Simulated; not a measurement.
# Ni4Se8, LDA with spin-orbit coupling: a self-consistent calculation at fixed positions

Program: an electronic-structure code (development build), plane waves with its own PAW datasets. The cell matches entry 9012537 of the Crystallography Open Database, at 0.985 times its volume per atom.

## Input

Lengths are in Å, energies in eV and positions fractional. Keys for the starting density, mixing and convergence are left out.

```yaml
crystal:
  lattice:
    - [5.93354, 0.0, 0.0]
    - [0.0, 5.93354, 0.0]
    - [0.0, 0.0, 5.93354]
  atoms:
    - { symbol: Ni, position: [0.0, 0.0, 0.0] }
    - { symbol: Ni, position: [0.5, 0.0, 0.5] }
    - { symbol: Ni, position: [0.5, 0.5, 0.0] }
    - { symbol: Ni, position: [0.0, 0.5, 0.5] }
    - { symbol: Se, position: [0.383, 0.383, 0.383] }
    - { symbol: Se, position: [0.117, 0.617, 0.883] }
    - { symbol: Se, position: [0.883, 0.117, 0.617] }
    - { symbol: Se, position: [0.617, 0.883, 0.117] }
    - { symbol: Se, position: [0.617, 0.617, 0.617] }
    - { symbol: Se, position: [0.883, 0.383, 0.117] }
    - { symbol: Se, position: [0.117, 0.883, 0.383] }
    - { symbol: Se, position: [0.383, 0.117, 0.883] }
kpoints:
  mp_grid: { grid: [3, 3, 3], shift: [0.0, 0.0, 0.0] }
magnetization:
  noncollinear: true
  spin_orbit: true
scf:
  occupations: { method: fermi_dirac, width: 0.0614 }
hamiltonian:
  pseudopotentials: { kind: paw_fr }
  xc: lda
basis:
  ecutwfc: 420
```

## Result

- Free energy: -66165.5025 eV per cell, -5513.7919 eV per atom (its zero depends on the PAW datasets)
- Energy extrapolated to zero smearing: -66165.4571 eV per cell
- Valence electrons: 200
- k-points at the start of the run: 4
- Spin: spinor wavefunctions, with every site's spin moment under 0.01 μB

Electrons near each atom are the smooth valence density's integral over a sphere (radii in Å: Ni 1.38, Se 1.40). The spheres may overlap, only waves up to 11 Å⁻¹ are summed, and the values aren't ionic charges.

| Atom | Electrons |
|---|---|
| Ni 1 | 17.84 |
| Ni 2 | 17.84 |
| Ni 3 | 17.84 |
| Ni 4 | 17.84 |
| Se 5 | 15.06 |
| Se 6 | 15.06 |
| Se 7 | 15.06 |
| Se 8 | 15.06 |
| Se 9 | 15.06 |
| Se 10 | 15.06 |
| Se 11 | 15.06 |
| Se 12 | 15.06 |

Long-wave Fourier components of the smooth valence density, as its integral over the cell times exp(-iG·r), in electrons:

| h k l | d, Å | Re | Im |
|---|---|---|---|
| 1 1 1 | 3.426 | 19.6 | 0.00 |
| 1 1 -1 | 3.426 | 19.6 | 0.00 |
| 1 -1 1 | 3.426 | 19.6 | 0.00 |
| 1 -1 -1 | 3.426 | 19.6 | 0.00 |
| 0 0 2 | 2.967 | 62.8 | 0.00 |
| 0 2 0 | 2.967 | 62.8 | 0.00 |
| 2 0 0 | 2.967 | 62.8 | 0.00 |
| 0 2 1 | 2.654 | 53.1 | 0.00 |
| 0 2 -1 | 2.654 | -53.1 | 0.00 |
| 1 0 2 | 2.654 | 53.1 | 0.00 |
| 1 0 -2 | 2.654 | -53.1 | 0.00 |
| 2 1 0 | 2.654 | 53.1 | 0.00 |
| 2 -1 0 | 2.654 | -53.1 | 0.00 |
| 1 1 2 | 2.422 | -36.8 | 0.00 |

This state isn't known to be the ground state.
